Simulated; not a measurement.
# I2V2O8, r2SCAN: a self-consistent calculation at fixed positions

Program: an electronic-structure code (development build), plane waves with its own PAW datasets. The cell is a known structure type with other elements put in, then strained and with its atoms displaced. It was generated, and needn't be a real material.

## Input

Lengths are in Å, energies in eV and positions fractional. Keys for the starting density, mixing and convergence are left out.

```yaml
crystal:
  lattice:
    - [0.012599, 5.492171, 0.011447]
    - [5.450918, 0.012599, 0.047127]
    - [2.679276, 2.739638, -6.037348]
  atoms:
    - { symbol: I, position: [0.879582, 0.620229, 0.748661] }
    - { symbol: I, position: [0.121435, 0.377855, 0.243312] }
    - { symbol: V, position: [0.380424, 0.131791, 0.753081] }
    - { symbol: V, position: [0.623915, 0.889549, 0.241247] }
    - { symbol: O, position: [0.739788, 0.376619, 0.568634] }
    - { symbol: O, position: [0.862899, 0.703385, 0.08356] }
    - { symbol: O, position: [0.212842, 0.0265, 0.591423] }
    - { symbol: O, position: [0.564576, 0.208416, 0.088106] }
    - { symbol: O, position: [0.292215, 0.653854, 0.408565] }
    - { symbol: O, position: [0.150285, 0.302428, 0.90986] }
    - { symbol: O, position: [0.791828, 0.939681, 0.404603] }
    - { symbol: O, position: [0.445817, 0.788404, 0.922122] }
kpoints:
  mp_grid: { grid: [4, 4, 3], shift: [0.0, 0.5, 0.0] }
magnetization:
  spin_polarized: false
scf:
  occupations: { method: cold, width: 0.073 }
  lower_state_search: "off"
hamiltonian:
  pseudopotentials: { kind: paw }
  xc: r2scan
basis:
  ecutwfc: 500
```

## Result

- Free energy: -25427.0806 eV per cell, -2118.9234 eV per atom (its zero depends on the PAW datasets)
- Energy extrapolated to zero smearing: -25427.0815 eV per cell
- Valence electrons: 108
- k-points at the start of the run: 24
- Spin: not polarised

Electrons near each atom are the smooth valence density's integral over a sphere (radii in Å: I 1.40, V 1.40, O 0.95). The spheres may overlap, only waves up to 11 Å⁻¹ are summed, and the values aren't ionic charges.

| Atom | Electrons |
|---|---|
| I 1 | 14.55 |
| I 2 | 14.55 |
| V 3 | 12.50 |
| V 4 | 13.08 |
| O 5 | 5.47 |
| O 6 | 5.50 |
| O 7 | 5.48 |
| O 8 | 5.58 |
| O 9 | 5.50 |
| O 10 | 5.55 |
| O 11 | 5.53 |
| O 12 | 5.49 |

Long-wave Fourier components of the smooth valence density, as its integral over the cell times exp(-iG·r), in electrons:

| h k l | d, Å | Re | Im |
|---|---|---|---|
| 0 0 1 | 6.066 | 1.46 | -0.95 |
| 1 0 0 | 5.011 | 1.79 | 0.32 |
| 0 1 0 | 5.004 | -1.37 | 0.79 |
| 1 0 1 | 4.995 | -0.74 | 0.01 |
| 0 1 1 | 4.940 | -1.07 | -2.34 |
| 1 1 1 | 3.877 | -0.53 | 1.16 |
| 1 -1 0 | 3.860 | -3.82 | -0.43 |
| 1 1 0 | 3.290 | -38.3 | 0.18 |
| 0 1 -1 | 3.275 | -4.54 | 0.07 |
| 1 -1 1 | 3.270 | 39.2 | 2.64 |
| 1 0 -1 | 3.263 | -6.84 | -0.93 |
| 1 0 2 | 3.250 | 4.65 | -0.10 |
| 1 1 2 | 3.245 | 36.9 | -1.40 |
| 1 -1 -1 | 3.243 | -36.9 | 0.65 |

This state isn't known to be the ground state.
